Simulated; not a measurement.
# Be2K2F7Pb, PBE: a self-consistent calculation at fixed positions

Program: an electronic-structure code (development build), plane waves with its own PAW datasets. The cell is a crystal's, with a point defect. It was generated, and needn't be a real material.

## Input

Lengths are in Å, energies in eV and positions fractional. Keys for the starting density, mixing and convergence are left out.

```yaml
crystal:
  lattice:
    - [5.64571, 0.016301, -0.053544]
    - [-2.808738, 4.812109, -0.004766]
    - [-2.885222, 1.552982, 6.793306]
  atoms:
    - { symbol: Be, position: [0.408785, 0.599771, 0.215873] }
    - { symbol: Be, position: [0.586987, 0.391234, 0.770392] }
    - { symbol: K, position: [0.231077, 0.799082, 0.619526] }
    - { symbol: K, position: [0.794866, 0.22198, 0.362872] }
    - { symbol: F, position: [0.310066, 0.654936, 0.969842] }
    - { symbol: F, position: [0.654318, 0.333813, 0.010934] }
    - { symbol: Pb, position: [0.042954, 0.020936, 0.01864] }
    - { symbol: F, position: [0.275696, 0.709304, 0.314283] }
    - { symbol: F, position: [0.738481, 0.716293, 0.29722] }
    - { symbol: F, position: [0.68826, 0.269128, 0.694387] }
    - { symbol: F, position: [0.275393, 0.296062, 0.71811] }
    - { symbol: F, position: [0.752171, 0.7453, 0.701376] }
kpoints:
  mp_grid: { grid: [4, 4, 3], shift: [0.0, 0.0, 0.0] }
magnetization:
  spin_polarized: true
scf:
  occupations: { method: tetrahedron }
hamiltonian:
  pseudopotentials: { kind: paw }
  xc: pbe
total_charge: -1
basis:
  ecutwfc: 420
```

## Result

- Free energy: -20831.6925 eV per cell, -1735.9744 eV per atom (its zero depends on the PAW datasets)
- Valence electrons: 86
- k-points at the start of the run: 26
- Spin: collinear, with every site's spin moment under 0.01 μB

Electrons near each atom are the smooth valence density's integral over a sphere (radii in Å: Be 1.31, K 1.40, F 0.96, Pb 1.40). The spheres may overlap, only waves up to 11 Å⁻¹ are summed, and the values aren't ionic charges.

| Atom | Electrons |
|---|---|
| Be 1 | 3.69 |
| Be 2 | 6.04 |
| K 3 | 7.89 |
| K 4 | 7.89 |
| F 5 | 6.72 |
| F 6 | 6.74 |
| Pb 7 | 11.84 |
| F 8 | 6.73 |
| F 9 | 6.75 |
| F 10 | 6.81 |
| F 11 | 6.79 |
| F 12 | 6.74 |

Long-wave Fourier components of the smooth valence density, as its integral over the cell times exp(-iG·r), in electrons:

| h k l | d, Å | Re | Im |
|---|---|---|---|
| 0 0 1 | 6.776 | 4.83 | 5.49 |
| 1 -1 -1 | 4.737 | 3.21 | -6.58 |
| 1 0 0 | 4.723 | 0.07 | 2.32 |
| 0 1 0 | 4.704 | -0.78 | 4.34 |
| 1 0 -1 | 4.442 | -0.77 | -0.65 |
| 1 -1 0 | 4.367 | 0.30 | -2.59 |
| 0 1 1 | 4.333 | 9.74 | -5.65 |
| 1 -1 -2 | 3.530 | 5.31 | 4.13 |
| 0 1 -1 | 3.520 | -5.57 | -3.41 |
| 1 0 1 | 3.481 | 5.89 | -7.73 |
| 0 0 2 | 3.388 | -5.89 | -2.64 |
| 1 0 -2 | 3.161 | 9.32 | -7.21 |
| 1 -1 1 | 3.103 | 14.2 | 3.18 |
| 0 1 2 | 3.088 | 4.41 | -7.34 |

This state isn't known to be the ground state.
